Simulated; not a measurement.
# F6NaBCs2, a composed functional: a self-consistent calculation at fixed positions

Program: an electronic-structure code (development build), plane waves with its own PAW datasets. The cell is a known structure type with other elements put in, then strained and with its atoms displaced. It was generated, and needn't be a real material.

## Input

Lengths are in Å, energies in eV and positions fractional. Keys for the starting density, mixing and convergence are left out.

```yaml
crystal:
  lattice:
    - [0.035325, 4.193978, 4.294754]
    - [4.456837, -0.054741, 4.38482]
    - [4.349115, 4.176322, 0.052981]
  atoms:
    - { symbol: F, position: [0.788273, 0.203281, 0.206318] }
    - { symbol: F, position: [0.21409, 0.784178, 0.214947] }
    - { symbol: F, position: [0.206902, 0.782779, 0.784053] }
    - { symbol: F, position: [0.777296, 0.219906, 0.782199] }
    - { symbol: F, position: [0.212513, 0.212943, 0.795403] }
    - { symbol: F, position: [0.799888, 0.78395, 0.209537] }
    - { symbol: Na, position: [0.505881, 0.5031, 0.4944] }
    - { symbol: B, position: [0.005023, 0.000521, 0.997229] }
    - { symbol: Cs, position: [0.25562, 0.255365, 0.249213] }
    - { symbol: Cs, position: [0.760961, 0.749742, 0.742036] }
kpoints:
  mp_grid: { grid: [4, 4, 4], shift: [0.0, 0.5, 0.5] }
magnetization:
  spin_polarized: false
scf:
  occupations: { method: fermi_dirac, width: 0.0118 }
  lower_state_search: "off"
hamiltonian:
  pseudopotentials: { kind: paw }
  xc: { exchange: r2scan, correlation: pbesol }
basis:
  ecutwfc: 500
```

## Result

- Free energy: -17915.8225 eV per cell, -1791.5822 eV per atom (its zero depends on the PAW datasets)
- Energy extrapolated to zero smearing: -17915.8225 eV per cell
- Valence electrons: 72
- k-points at the start of the run: 32
- Spin: not polarised

Electrons near each atom are the smooth valence density's integral over a sphere (radii in Å: F 0.96, Na 1.40, B 1.15, Cs 1.40). The spheres may overlap, only waves up to 11 Å⁻¹ are summed, and the values aren't ionic charges.

| Atom | Electrons |
|---|---|
| F 1 | 6.73 |
| F 2 | 6.73 |
| F 3 | 6.71 |
| F 4 | 6.72 |
| F 5 | 6.72 |
| F 6 | 6.72 |
| Na 7 | 8.20 |
| B 8 | 2.28 |
| Cs 9 | 6.72 |
| Cs 10 | 6.72 |

Long-wave Fourier components of the smooth valence density, as its integral over the cell times exp(-iG·r), in electrons:

| h k l | d, Å | Re | Im |
|---|---|---|---|
| 0 1 0 | 5.063 | 2.66 | 0.30 |
| 1 1 1 | 4.977 | 3.09 | 0.37 |
| 1 0 0 | 4.927 | 3.70 | 0.21 |
| 0 0 1 | 4.900 | 3.20 | -0.16 |
| 0 1 1 | 4.383 | 12.9 | -0.94 |
| 1 1 0 | 4.311 | 12.9 | 1.47 |
| 1 0 1 | 4.212 | 12.5 | -0.33 |
| 1 2 1 | 3.125 | 5.37 | -1.52 |
| 1 -1 0 | 3.063 | 4.87 | -1.03 |
| 0 1 -1 | 3.025 | 4.75 | -0.51 |
| 1 0 -1 | 3.025 | 5.43 | -0.42 |
| 1 1 2 | 3.012 | 4.71 | -2.17 |
| 2 1 1 | 3.001 | 4.64 | 0.47 |
| 0 2 1 | 2.668 | -8.57 | -0.82 |

This state isn't known to be the ground state.
